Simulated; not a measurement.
# O2VLi, PBE with spin-orbit coupling: a self-consistent calculation at fixed positions

Program: an electronic-structure code (development build), plane waves with its own PAW datasets. The cell is a known structure type with other elements put in, at an estimated volume. It was generated, and needn't be a real material.

## Input

Lengths are in Å, energies in eV and positions fractional. Keys for the starting density, mixing and convergence are left out.

```yaml
crystal:
  lattice:
    - [2.773053, 0.0, 0.0]
    - [-1.386527, 2.401535, 0.0]
    - [-1.386527, 0.800512, 4.593021]
  atoms:
    - { symbol: O, position: [0.2417, 0.7583, 0.7251] }
    - { symbol: O, position: [0.7583, 0.2417, 0.2749] }
    - { symbol: V, position: [0.5, 0.5, 0.5], spin: 2, spin_axis: [1.0, 0.0, 0.0] }
    - { symbol: Li, position: [0.0, 0.0, 0.0] }
kpoints:
  mp_grid: { grid: [7, 7, 4], shift: [0.0, 0.0, 0.5] }
magnetization:
  noncollinear: true
  spin_orbit: true
scf:
  occupations: { method: cold, width: 0.0483 }
hamiltonian:
  pseudopotentials: { kind: paw_fr }
  xc: pbe
basis:
  ecutwfc: 420
```

## Result

- Free energy: -4255.3039 eV per cell, -1063.8260 eV per atom (its zero depends on the PAW datasets)
- Energy extrapolated to zero smearing: -4255.3039 eV per cell
- Valence electrons: 28
- k-points at the start of the run: 98
- Spin: spinor wavefunctions
- Total spin moment of the cell: about (0.5, 0.0, 0.0) μB

Electrons near each atom are the smooth valence density's integral over a sphere (radii in Å: O 0.95, V 1.40, Li 1.40). The spheres may overlap, only waves up to 11 Å⁻¹ are summed, and the values aren't ionic charges. The spin moments are the program's own, under a smooth weight round each atom that overlaps its neighbours', so an atom can show some of a neighbour's spin and they needn't add up to the total.

| Atom | Electrons | Spin moment (x, y, z), μB |
|---|---|---|
| O 1 | 5.89 | 0.10, 0.00, 0.00 |
| O 2 | 5.89 | 0.10, 0.00, 0.00 |
| V 3 | 14.06 | 0.44, 0.00, 0.00 |
| Li 4 | 3.86 | 0.01, 0.00, 0.00 |

Long-wave Fourier components of the smooth valence density, as its integral over the cell times exp(-iG·r), in electrons:

| h k l | d, Å | Re | Im |
|---|---|---|---|
| 0 0 1 | 4.593 | -9.75 | 0.00 |
| 0 1 0 | 2.366 | -4.85 | 0.00 |
| 1 0 0 | 2.366 | -4.85 | 0.00 |
| 1 -1 -1 | 2.366 | -4.85 | 0.00 |
| 0 0 2 | 2.296 | 1.38 | 0.00 |
| 0 1 1 | 2.268 | 1.12 | 0.00 |
| 1 0 -1 | 2.268 | 1.12 | 0.00 |
| 1 -1 0 | 2.268 | 1.12 | 0.00 |
| 0 1 -1 | 1.970 | 13.0 | 0.00 |
| 1 -1 -2 | 1.970 | 13.0 | 0.00 |
| 1 0 1 | 1.970 | 13.0 | 0.00 |
| 0 1 2 | 1.810 | -2.30 | 0.00 |
| 1 0 -2 | 1.810 | -2.30 | 0.00 |
| 1 -1 1 | 1.810 | -2.30 | 0.00 |

This state isn't known to be the ground state.
